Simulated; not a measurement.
# Ge2Co2As2F2, r2SCAN +U: a self-consistent calculation at fixed positions

Program: an electronic-structure code (development build), plane waves with its own PAW datasets. The cell is a known structure type with other elements put in, then strained and with its atoms displaced. It was generated, and needn't be a real material.

## Input

Lengths are in Å, energies in eV and positions fractional. Keys for the starting density, mixing and convergence are left out.

```yaml
crystal:
  lattice:
    - [3.748732, -0.07967, 0.007855]
    - [-0.07967, 3.738216, -0.017503]
    - [0.016376, -0.036489, 7.891246]
  atoms:
    - { symbol: Ge, position: [0.229676, 0.223288, 0.134277] }
    - { symbol: Ge, position: [0.754228, 0.738144, 0.861478] }
    - { symbol: Co, position: [0.763346, 0.247934, 0.508191] }
    - { symbol: Co, position: [0.232877, 0.754627, 0.485802] }
    - { symbol: As, position: [0.25389, 0.219144, 0.65063] }
    - { symbol: As, position: [0.732108, 0.718794, 0.335737] }
    - { symbol: F, position: [0.744517, 0.260516, 0.983241] }
    - { symbol: F, position: [0.243826, 0.70115, 0.992049] }
kpoints:
  mp_grid: { grid: [5, 5, 3], shift: [0.0, 0.0, 0.0] }
magnetization:
  spin_polarized: true
scf:
  occupations: { method: cold, width: 0.0429 }
hamiltonian:
  pseudopotentials: { kind: paw }
  xc: r2scan
  hubbard:
    projectors: all-electron-ortho-atomic
    sites: [{ species: Co, l: d, u_eff: 6.49 }]
basis:
  ecutwfc: 500
```

## Result

- Free energy: -30208.2858 eV per cell, -3776.0357 eV per atom (its zero depends on the PAW datasets)
- Energy extrapolated to zero smearing: -30208.2859 eV per cell
- Valence electrons: 106
- k-points at the start of the run: 38
- Spin: collinear
- Total spin moment of the cell: about 3.5 μB

Electrons near each atom are the smooth valence density's integral over a sphere (radii in Å: Ge 1.40, Co 1.39, As 1.40, F 0.96). The spheres may overlap, only waves up to 11 Å⁻¹ are summed, and the values aren't ionic charges. The spin moments are the program's own, from other spheres that don't overlap.

| Atom | Electrons | Spin moment, μB |
|---|---|---|
| Ge 1 | 12.55 | 0.00 |
| Ge 2 | 12.68 | 0.00 |
| Co 3 | 17.25 | 1.72 |
| Co 4 | 17.27 | 1.72 |
| As 5 | 14.78 | -0.07 |
| As 6 | 14.61 | -0.07 |
| F 7 | 6.80 | 0.00 |
| F 8 | 6.81 | 0.00 |

Long-wave Fourier components of the smooth valence density, as its integral over the cell times exp(-iG·r), in electrons:

| h k l | d, Å | Re | Im |
|---|---|---|---|
| 0 0 1 | 7.891 | -17.3 | 0.01 |
| 0 0 2 | 3.946 | 27.1 | 1.99 |
| 1 0 0 | 3.746 | 2.75 | 0.04 |
| 0 1 0 | 3.736 | -0.61 | -0.16 |
| 1 0 1 | 3.389 | -0.15 | 0.56 |
| 0 1 -1 | 3.388 | -6.90 | -1.06 |
| 1 0 -1 | 3.379 | -1.31 | 0.58 |
| 0 1 1 | 3.364 | 2.57 | 1.96 |
| 0 1 -2 | 2.725 | 36.3 | 3.45 |
| 1 0 2 | 2.722 | -29.4 | -3.39 |
| 1 0 -2 | 2.711 | 34.8 | -0.38 |
| 1 -1 0 | 2.703 | 2.73 | -3.73 |
| 0 1 2 | 2.700 | -38.3 | -7.87 |
| 0 0 3 | 2.630 | -10.3 | 2.71 |

This state isn't known to be the ground state.
